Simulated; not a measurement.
# In3Dy3Pt3, PBE: a self-consistent calculation at fixed positions

Program: an electronic-structure code (development build), plane waves with its own PAW datasets. The cell is strained, with displaced atoms. It was generated, and needn't be a real material.

## Input

Lengths are in Å, energies in eV and positions fractional. Keys for the starting density, mixing and convergence are left out.

```yaml
crystal:
  lattice:
    - [3.859582, 6.662342, 0.213734]
    - [-3.929697, 6.702823, -0.231566]
    - [0.226175, -0.005229, 3.784064]
  atoms:
    - { symbol: In, position: [0.241876, 0.757303, 0.002193] }
    - { symbol: In, position: [0.749889, 0.99195, 0.991195] }
    - { symbol: In, position: [0.993278, 0.255047, 0.996522] }
    - { symbol: Dy, position: [0.584377, 0.40764, 0.500959] }
    - { symbol: Dy, position: [0.4079, 0.008257, 0.488661] }
    - { symbol: Dy, position: [0.998752, 0.571237, 0.487165] }
    - { symbol: Pt, position: [0.332674, 0.3254, 0.000749] }
    - { symbol: Pt, position: [0.670343, 0.670421, 0.994518] }
    - { symbol: Pt, position: [0.984695, 0.010268, 0.511129] }
kpoints:
  mp_grid: { grid: [3, 3, 5], shift: [0.5, 0.0, 0.0] }
magnetization:
  spin_polarized: false
scf:
  occupations: { method: fermi_dirac }
  lower_state_search: "off"
hamiltonian:
  pseudopotentials: { kind: paw }
  xc: pbe
basis:
  ecutwfc: 420
```

## Result

- Free energy: -86175.7104 eV per cell, -9575.0789 eV per atom (its zero depends on the PAW datasets)
- Energy extrapolated to zero smearing: -86174.5498 eV per cell
- Valence electrons: 153
- k-points at the start of the run: 23
- Spin: not polarised

Electrons near each atom are the smooth valence density's integral over a sphere (radii in Å: In 1.40, Dy 1.40, Pt 1.40). The spheres may overlap, only waves up to 11 Å⁻¹ are summed, and the values aren't ionic charges.

| Atom | Electrons |
|---|---|
| In 1 | 11.56 |
| In 2 | 11.66 |
| In 3 | 11.66 |
| Dy 4 | 17.92 |
| Dy 5 | 17.95 |
| Dy 6 | 17.97 |
| Pt 7 | 17.02 |
| Pt 8 | 16.99 |
| Pt 9 | 17.17 |

Long-wave Fourier components of the smooth valence density, as the integral over the cell of the density times exp(-iG·r), in electrons:

| h k l | d, Å | Re | Im |
|---|---|---|---|
| 0 1 0 | 6.733 | -0.63 | -3.67 |
| 1 1 0 | 6.682 | -4.22 | 0.01 |
| 1 0 0 | 6.674 | -0.21 | 1.61 |
| 1 2 0 | 3.879 | 14.1 | -8.49 |
| 1 -1 0 | 3.874 | 11.5 | -9.56 |
| 2 1 0 | 3.845 | 11.4 | 8.98 |
| 0 0 1 | 3.765 | -3.61 | -0.26 |
| 0 1 -1 | 3.439 | -5.25 | 2.31 |
| 1 0 1 | 3.428 | -7.18 | 0.21 |
| 0 2 0 | 3.367 | 17.7 | 0.67 |
| 2 2 0 | 3.341 | 22.9 | 2.47 |
| 2 0 0 | 3.337 | 16.7 | 3.18 |
| 1 1 -1 | 3.283 | -6.56 | -2.46 |
| 1 1 1 | 3.278 | -6.41 | 2.40 |

This state isn't known to be the ground state. Spin polarisation was switched off, and a magnetic state may lie much lower.
